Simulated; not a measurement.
# Na5SCoO2, r2SCAN: a self-consistent calculation at fixed positions

Program: an electronic-structure code (development build), plane waves with its own PAW datasets. The cell matches entry 1534561 of the Crystallography Open Database, at 0.984 times its volume per atom.

## Input

Lengths are in Å, energies in eV and positions fractional. Keys for the starting density, mixing and convergence are left out.

```yaml
crystal:
  lattice:
    - [4.573112, 0.0, 0.0]
    - [0.0, 4.573112, 0.0]
    - [0.0, 0.0, 8.01242]
  atoms:
    - { symbol: Na, position: [0.0, 0.0, 0.5] }
    - { symbol: S, position: [0.5, 0.5, 0.5] }
    - { symbol: Na, position: [0.0, 0.5, 0.2558] }
    - { symbol: Na, position: [0.5, 0.0, 0.2558] }
    - { symbol: Na, position: [0.0, 0.5, 0.7442] }
    - { symbol: Na, position: [0.5, 0.0, 0.7442] }
    - { symbol: Co, position: [0.0, 0.0, 0.0] }
    - { symbol: O, position: [0.0, 0.0, 0.2187] }
    - { symbol: O, position: [0.0, 0.0, 0.7813] }
kpoints:
  mp_grid: { grid: [4, 4, 3], shift: [0.5, 0.5, 0.5] }
magnetization:
  spin_polarized: false
scf:
  occupations: { method: fermi_dirac }
  lower_state_search: "off"
hamiltonian:
  pseudopotentials: { kind: paw }
  xc: r2scan
basis:
  ecutwfc: 500
```

## Result

- Free energy: -14622.2325 eV per cell, -1624.6925 eV per atom (its zero depends on the PAW datasets)
- Energy extrapolated to zero smearing: -14622.0893 eV per cell
- Valence electrons: 80
- k-points at the start of the run: 6
- Spin: not polarised

Electrons near each atom are the smooth valence density's integral over a sphere (radii in Å: Na 1.40, S 1.32, Co 1.39, O 0.95). The spheres may overlap, only waves up to 11 Å⁻¹ are summed, and the values aren't ionic charges.

| Atom | Electrons |
|---|---|
| Na 1 | 8.40 |
| S 2 | 5.27 |
| Na 3 | 8.37 |
| Na 4 | 8.37 |
| Na 5 | 8.37 |
| Na 6 | 8.37 |
| Co 7 | 17.40 |
| O 8 | 5.73 |
| O 9 | 5.73 |

Long-wave Fourier components of the smooth valence density, as its integral over the cell times exp(-iG·r), in electrons:

| h k l | d, Å | Re | Im |
|---|---|---|---|
| 0 0 1 | 8.012 | 3.33 | 0.00 |
| 0 1 0 | 4.573 | 28.9 | 0.00 |
| 1 0 0 | 4.573 | 28.9 | 0.00 |
| 0 0 2 | 4.006 | -13.5 | 0.00 |
| 0 1 1 | 3.972 | 12.8 | 0.00 |
| 0 1 -1 | 3.972 | 12.8 | 0.00 |
| 1 0 1 | 3.972 | 12.8 | 0.00 |
| 1 0 -1 | 3.972 | 12.8 | 0.00 |
| 1 1 0 | 3.234 | 4.94 | 0.00 |
| 1 -1 0 | 3.234 | 4.94 | 0.00 |
| 0 1 2 | 3.013 | 8.05 | 0.00 |
| 0 1 -2 | 3.013 | 8.05 | 0.00 |
| 1 0 2 | 3.013 | 8.05 | 0.00 |
| 1 0 -2 | 3.013 | 8.05 | 0.00 |

This state isn't known to be the ground state.
